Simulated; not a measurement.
# Br6Y2, PBE: a self-consistent calculation at fixed positions

Program: an electronic-structure code (development build), plane waves with its own PAW datasets. The cell is a known structure type with other elements put in, then strained and with its atoms displaced. It was generated, and needn't be a real material.

## Input

Lengths are in Å, energies in eV and positions fractional. Keys for the starting density, mixing and convergence are left out.

```yaml
crystal:
  lattice:
    - [3.896866, 0.010801, 0.007351]
    - [1.931712, -6.226681, -0.043527]
    - [-0.016388, -0.067973, -8.911829]
  atoms:
    - { symbol: Br, position: [0.590736, 0.787273, 0.763935] }
    - { symbol: Br, position: [0.415385, 0.167525, 0.24214] }
    - { symbol: Br, position: [0.146561, 0.711946, 0.434992] }
    - { symbol: Br, position: [0.802614, 0.259442, 0.934885] }
    - { symbol: Br, position: [0.882682, 0.283688, 0.561223] }
    - { symbol: Br, position: [0.128689, 0.704362, 0.053755] }
    - { symbol: "Y", position: [0.242065, 0.52147, 0.74079] }
    - { symbol: "Y", position: [0.743441, 0.450464, 0.255205] }
kpoints:
  mp_grid: { grid: [5, 3, 2], shift: [0.0, 0.5, 0.0] }
magnetization:
  spin_polarized: false
scf:
  occupations: { method: fermi_dirac }
  lower_state_search: "off"
hamiltonian:
  pseudopotentials: { kind: paw }
  xc: pbe
basis:
  ecutwfc: 420
```

## Result

- Free energy: -24410.1561 eV per cell, -3051.2695 eV per atom (its zero depends on the PAW datasets)
- Energy extrapolated to zero smearing: -24410.1561 eV per cell
- Valence electrons: 64
- k-points at the start of the run: 16
- Spin: not polarised

Electrons near each atom are the smooth valence density's integral over a sphere (radii in Å: Br 1.40, Y 1.40). The spheres may overlap, only waves up to 11 Å⁻¹ are summed, and the values aren't ionic charges.

| Atom | Electrons |
|---|---|
| Br 1 | 6.27 |
| Br 2 | 6.23 |
| Br 3 | 6.13 |
| Br 4 | 6.11 |
| Br 5 | 6.16 |
| Br 6 | 6.11 |
| Y 7 | 8.91 |
| Y 8 | 8.83 |

Long-wave Fourier components of the smooth valence density, as the integral over the cell of the density times exp(-iG·r), in electrons:

| h k l | d, Å | Re | Im |
|---|---|---|---|
| 0 0 1 | 8.911 | 0.12 | 0.27 |
| 0 1 0 | 6.231 | -17.4 | -1.17 |
| 0 1 1 | 5.144 | -4.07 | -1.02 |
| 0 1 -1 | 5.071 | 6.81 | 1.48 |
| 0 0 2 | 4.455 | -10.3 | 0.65 |
| 1 0 0 | 3.725 | 2.61 | 0.51 |
| 1 1 0 | 3.713 | 6.61 | 1.19 |
| 0 1 2 | 3.651 | 6.32 | 1.54 |
| 0 1 -2 | 3.599 | 8.08 | 0.13 |
| 1 0 -1 | 3.447 | -5.29 | 0.88 |
| 1 1 1 | 3.429 | -2.76 | 1.21 |
| 1 0 1 | 3.427 | 2.35 | 1.66 |
| 1 1 -1 | 3.426 | 3.85 | 2.21 |
| 0 2 0 | 3.116 | -5.75 | -1.02 |

This state isn't known to be the ground state.
